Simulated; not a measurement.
# Mn4Y2, r2SCAN: a self-consistent calculation at fixed positions

Program: an electronic-structure code (development build), plane waves with its own PAW datasets. The cell is strained, with displaced atoms. It was generated, and needn't be a real material.

## Input

Lengths are in Å, energies in eV and positions fractional. Keys for the starting density, mixing and convergence are left out.

```yaml
crystal:
  lattice:
    - [-0.051361, 3.799622, 3.859664]
    - [3.925436, -0.025396, 3.833698]
    - [3.893248, 3.741469, 0.006792]
  atoms:
    - { symbol: Mn, position: [0.644544, 0.607961, 0.63249] }
    - { symbol: Mn, position: [0.111151, 0.629223, 0.630483] }
    - { symbol: Mn, position: [0.615352, 0.628884, 0.135955] }
    - { symbol: Mn, position: [0.641357, 0.150523, 0.608399] }
    - { symbol: "Y", position: [0.008309, 0.977906, 2.8e-05] }
    - { symbol: "Y", position: [0.238066, 0.271375, 0.246769] }
kpoints:
  mp_grid: { grid: [4, 4, 4], shift: [0.0, 0.5, 0.0] }
magnetization:
  spin_polarized: false
scf:
  occupations: { method: fermi_dirac, width: 0.0166 }
  lower_state_search: "off"
hamiltonian:
  pseudopotentials: { kind: paw }
  xc: r2scan
basis:
  ecutwfc: 500
```

## Result

- Free energy: -23330.5150 eV per cell, -3888.4192 eV per atom (its zero depends on the PAW datasets)
- Energy extrapolated to zero smearing: -23330.5112 eV per cell
- Valence electrons: 82
- k-points at the start of the run: 32
- Spin: not polarised

Electrons near each atom are the smooth valence density's integral over a sphere (radii in Å: Mn 1.40, Y 1.40). The spheres may overlap, only waves up to 11 Å⁻¹ are summed, and the values aren't ionic charges.

| Atom | Electrons |
|---|---|
| Mn 1 | 14.36 |
| Mn 2 | 14.34 |
| Mn 3 | 14.35 |
| Mn 4 | 14.34 |
| Y 5 | 8.88 |
| Y 6 | 8.88 |

Long-wave Fourier components of the smooth valence density, as its integral over the cell times exp(-iG·r), in electrons:

| h k l | d, Å | Re | Im |
|---|---|---|---|
| 1 0 0 | 4.500 | -7.35 | 12.0 |
| 0 1 0 | 4.460 | -13.3 | 9.51 |
| 1 1 1 | 4.422 | -10.8 | -8.58 |
| 0 0 1 | 4.410 | -10.9 | 9.38 |
| 0 1 1 | 3.934 | 1.77 | 1.69 |
| 1 1 0 | 3.843 | 2.61 | 0.56 |
| 1 0 1 | 3.783 | -2.49 | -0.82 |
| 1 -1 0 | 2.757 | 8.96 | -3.04 |
| 1 0 -1 | 2.756 | 9.26 | -5.23 |
| 1 2 1 | 2.743 | 9.62 | 2.35 |
| 2 1 1 | 2.707 | 9.01 | -1.24 |
| 1 1 2 | 2.698 | 9.18 | 1.75 |
| 0 1 -1 | 2.684 | 9.16 | 3.57 |
| 1 -1 -1 | 2.378 | 12.7 | 18.1 |

This state isn't known to be the ground state.
